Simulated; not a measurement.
# NC2SiH9, a composed functional: a self-consistent calculation at fixed positions

Program: an electronic-structure code (development build), plane waves with its own PAW datasets. The system is an isolated atom, molecule or cluster in a periodic box.

## Input

Lengths are in Å, energies in eV and positions fractional. Keys for the starting density, mixing and convergence are left out.

```yaml
crystal:
  lattice:
    - [14.597991, 0.0, 0.0]
    - [0.0, 14.356322, 0.0]
    - [0.0, 0.0, 15.10184]
  atoms:
    - { symbol: "N", position: [0.42094857, 0.429005636, 0.537450846] }
    - { symbol: C, position: [0.501249527, 0.474642725, 0.491506413] }
    - { symbol: Si, position: [0.559309716, 0.559063017, 0.561843193] }
    - { symbol: C, position: [0.475255296, 0.521150336, 0.398589773] }
    - { symbol: H, position: [0.374574034, 0.486724594, 0.536466184] }
    - { symbol: H, position: [0.395921708, 0.38087945, 0.491390782] }
    - { symbol: H, position: [0.55268709, 0.418311861, 0.476224861] }
    - { symbol: H, position: [0.625425966, 0.606306151, 0.518493584] }
    - { symbol: H, position: [0.487569141, 0.61912055, 0.59503218] }
    - { symbol: H, position: [0.598168069, 0.513411647, 0.637923042] }
    - { symbol: H, position: [0.528742644, 0.541345784, 0.373928306] }
    - { symbol: H, position: [0.429093926, 0.569155331, 0.41667036] }
    - { symbol: H, position: [0.443543211, 0.467506043, 0.362076958] }
kpoints:
  mp_grid: { grid: [1, 1, 1], shift: [0.0, 0.0, 0.0] }
magnetization:
  spin_polarized: false
scf:
  occupations: { method: fermi_dirac }
  lower_state_search: "off"
hamiltonian:
  pseudopotentials: { kind: paw }
  xc:
    exchange: { pbe: { weight: 1.0, kappa: 0.672, mu: 0.1838 } }
    correlation: { pbe: { weight: 1.0, beta: 0.0413 } }
basis:
  ecutwfc: 420
```

## Result

- Free energy: -1656.5712 eV per cell, -127.4286 eV per atom (its zero depends on the PAW datasets)
- Energy extrapolated to zero smearing: -1656.5712 eV per cell
- Valence electrons: 26
- k-points at the start of the run: 1
- Spin: not polarised

Electrons near each atom are the smooth valence density's integral over a sphere (radii in Å: N 1.02, C 1.06, Si 1.40, H 0.66). The spheres may overlap, only waves up to 11 Å⁻¹ are summed, and the values aren't ionic charges.

| Atom | Electrons |
|---|---|
| N 1 | 5.31 |
| C 2 | 4.49 |
| Si 3 | 4.49 |
| C 4 | 4.90 |
| H 5 | 0.88 |
| H 6 | 0.92 |
| H 7 | 0.84 |
| H 8 | 0.81 |
| H 9 | 0.75 |
| H 10 | 0.75 |
| H 11 | 1.14 |
| H 12 | 0.99 |
| H 13 | 0.92 |

Long-wave Fourier components of the smooth valence density, as its integral over the cell times exp(-iG·r), in electrons:

| h k l | d, Å | Re | Im |
|---|---|---|---|
| 0 0 1 | 15.102 | -22.8 | -0.30 |
| 1 0 0 | 14.598 | -23.3 | -1.90 |
| 0 1 0 | 14.356 | -23.5 | -0.27 |
| 1 0 1 | 10.496 | 19.5 | 2.52 |
| 1 0 -1 | 10.496 | 21.3 | 1.19 |
| 0 1 1 | 10.405 | 20.5 | 1.24 |
| 0 1 -1 | 10.405 | 20.6 | 0.02 |
| 1 1 0 | 10.236 | 19.1 | 1.93 |
| 1 -1 0 | 10.236 | 23.2 | 1.54 |
| 1 1 1 | 8.473 | -15.6 | -3.72 |
| 1 1 -1 | 8.473 | -17.4 | -0.76 |
| 1 -1 1 | 8.473 | -19.5 | -1.54 |
| 1 -1 -1 | 8.473 | -21.2 | -0.79 |
| 0 0 2 | 7.551 | 15.1 | -0.11 |

This state isn't known to be the ground state.
